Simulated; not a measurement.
# AgILi2, a composed functional: a self-consistent calculation at fixed positions

Program: an electronic-structure code (development build), plane waves with its own PAW datasets. The cell is disordered. It was generated, and needn't be a real material.

## Input

Lengths are in Å, energies in eV and positions fractional. Keys for the starting density, mixing and convergence are left out.

```yaml
crystal:
  lattice:
    - [3.666825, -0.021809, -0.01941]
    - [-1.067626, 5.155567, 0.145892]
    - [0.113952, -0.356354, 4.788785]
  atoms:
    - { symbol: Ag, position: [0.403649, 0.740016, 0.440771] }
    - { symbol: I, position: [0.450461, 0.163392, 0.877516] }
    - { symbol: Li, position: [0.871618, 0.681713, 0.956583] }
    - { symbol: Li, position: [0.957491, 0.224292, 0.331118] }
kpoints:
  mp_grid: { grid: [5, 4, 4], shift: [0.0, 0.0, 0.0] }
magnetization:
  spin_polarized: false
scf:
  occupations: { method: cold, width: 0.2654 }
  lower_state_search: "off"
hamiltonian:
  pseudopotentials: { kind: paw }
  xc: { exchange: r2scan, correlation: pbe }
basis:
  ecutwfc: 500
```

## Result

- Free energy: -15542.9348 eV per cell, -3885.7337 eV per atom (its zero depends on the PAW datasets)
- Energy extrapolated to zero smearing: -15542.9348 eV per cell
- Valence electrons: 42
- k-points at the start of the run: 42
- Spin: not polarised

Electrons near each atom are the smooth valence density's integral over a sphere (radii in Å: Ag 1.40, I 1.40, Li 1.40). The spheres may overlap, only waves up to 11 Å⁻¹ are summed, and the values aren't ionic charges.

| Atom | Electrons |
|---|---|
| Ag 1 | 17.97 |
| I 2 | 15.16 |
| Li 3 | 2.46 |
| Li 4 | 2.47 |

Long-wave Fourier components of the smooth valence density, as its integral over the cell times exp(-iG·r), in electrons:

| h k l | d, Å | Re | Im |
|---|---|---|---|
| 0 1 0 | 5.145 | 5.52 | 4.31 |
| 0 0 1 | 4.797 | -4.15 | 2.13 |
| 0 1 -1 | 3.594 | -5.72 | -21.8 |
| 1 0 0 | 3.586 | -19.4 | -9.63 |
| 0 1 1 | 3.429 | 13.8 | -13.3 |
| 1 -1 0 | 3.279 | -8.92 | 0.96 |
| 1 0 1 | 2.884 | 2.64 | 1.37 |
| 1 0 -1 | 2.860 | 3.42 | 9.27 |
| 1 -1 1 | 2.756 | 16.8 | -17.3 |
| 1 1 0 | 2.691 | -0.61 | -4.07 |
| 1 -1 -1 | 2.661 | -6.87 | -18.8 |
| 0 2 0 | 2.573 | -17.8 | -10.9 |
| 0 0 2 | 2.399 | 8.43 | 17.3 |
| 1 1 -1 | 2.365 | -4.03 | 19.9 |

This state isn't known to be the ground state.
